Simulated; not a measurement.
# Sb3CuHf2, a composed functional: a self-consistent calculation at fixed positions

Program: an electronic-structure code (development build), plane waves with its own PAW datasets. The cell matches entry 1526691 of the Crystallography Open Database, at 0.989 times its volume per atom.

## Input

Lengths are in Å, energies in eV and positions fractional. Keys for the starting density, mixing and convergence are left out.

```yaml
crystal:
  lattice:
    - [3.907329, 0.0, 0.0]
    - [0.0, 3.907329, 0.0]
    - [0.0, 0.0, 8.563424]
  atoms:
    - { symbol: Sb, position: [0.5, 0.5, 0.0] }
    - { symbol: Cu, position: [0.0, 0.0, 0.0], spin: 1.0 }
    - { symbol: Hf, position: [0.0, 0.5, 0.734] }
    - { symbol: Hf, position: [0.5, 0.0, 0.266] }
    - { symbol: Sb, position: [0.0, 0.5, 0.382] }
    - { symbol: Sb, position: [0.5, 0.0, 0.618] }
kpoints:
  mp_grid: { grid: [3, 3, 1], shift: [0, 0, 0] }
magnetization:
  spin_polarized: true
scf:
  occupations: { method: fermi_dirac }
hamiltonian:
  pseudopotentials: { kind: paw }
  xc: { exchange: pbe, correlation: pbe, exx: { coeff: 0.295 } }
basis:
  ecutwfc: 420
```

## Result

The hybrid ran on the mesh above. Its free energy and density were then corrected to a 5×5×2 mesh, by adding the change that a PBE run showed between the two meshes.

- Free energy: -57530.6347 eV per cell, -9588.4391 eV per atom (its zero depends on the PAW datasets)
- Valence electrons: 116
- Spin: collinear
- Total spin moment of the cell: about 0.7 μB

Electrons near each atom are the smooth valence density's integral over a sphere (radii in Å: Sb 1.40, Cu 1.40, Hf 1.40). The spheres may overlap, only waves up to 11 Å⁻¹ are summed, and the values aren't ionic charges. The spin moments are the program's own, from other spheres that don't overlap.

| Atom | Electrons | Spin moment, μB |
|---|---|---|
| Sb 1 | 13.25 | 0.09 |
| Cu 2 | 18.52 | 0.14 |
| Hf 3 | 23.88 | 0.05 |
| Hf 4 | 23.87 | 0.12 |
| Sb 5 | 13.28 | -0.01 |
| Sb 6 | 13.28 | -0.01 |

Long-wave Fourier components of the smooth valence density, as its integral over the cell times exp(-iG·r), in electrons:

| h k l | d, Å | Re | Im |
|---|---|---|---|
| 0 0 1 | 8.563 | 6.77 | 0.00 |
| 0 0 2 | 4.282 | -11.1 | 0.00 |
| 0 1 0 | 3.907 | 5.31 | 0.00 |
| 1 0 0 | 3.907 | 5.34 | 0.00 |
| 0 1 1 | 3.555 | 5.51 | -24.4 |
| 0 1 -1 | 3.555 | 5.51 | 24.4 |
| 1 0 1 | 3.555 | 5.53 | 24.4 |
| 1 0 -1 | 3.555 | 5.53 | -24.4 |
| 0 1 2 | 2.886 | 5.79 | -10.4 |
| 0 1 -2 | 2.886 | 5.79 | 10.4 |
| 1 0 2 | 2.886 | 5.80 | 10.4 |
| 1 0 -2 | 2.886 | 5.80 | -10.4 |
| 0 0 3 | 2.854 | 43.2 | 0.00 |
| 1 1 0 | 2.763 | -26.8 | 0.00 |

This state isn't known to be the ground state.
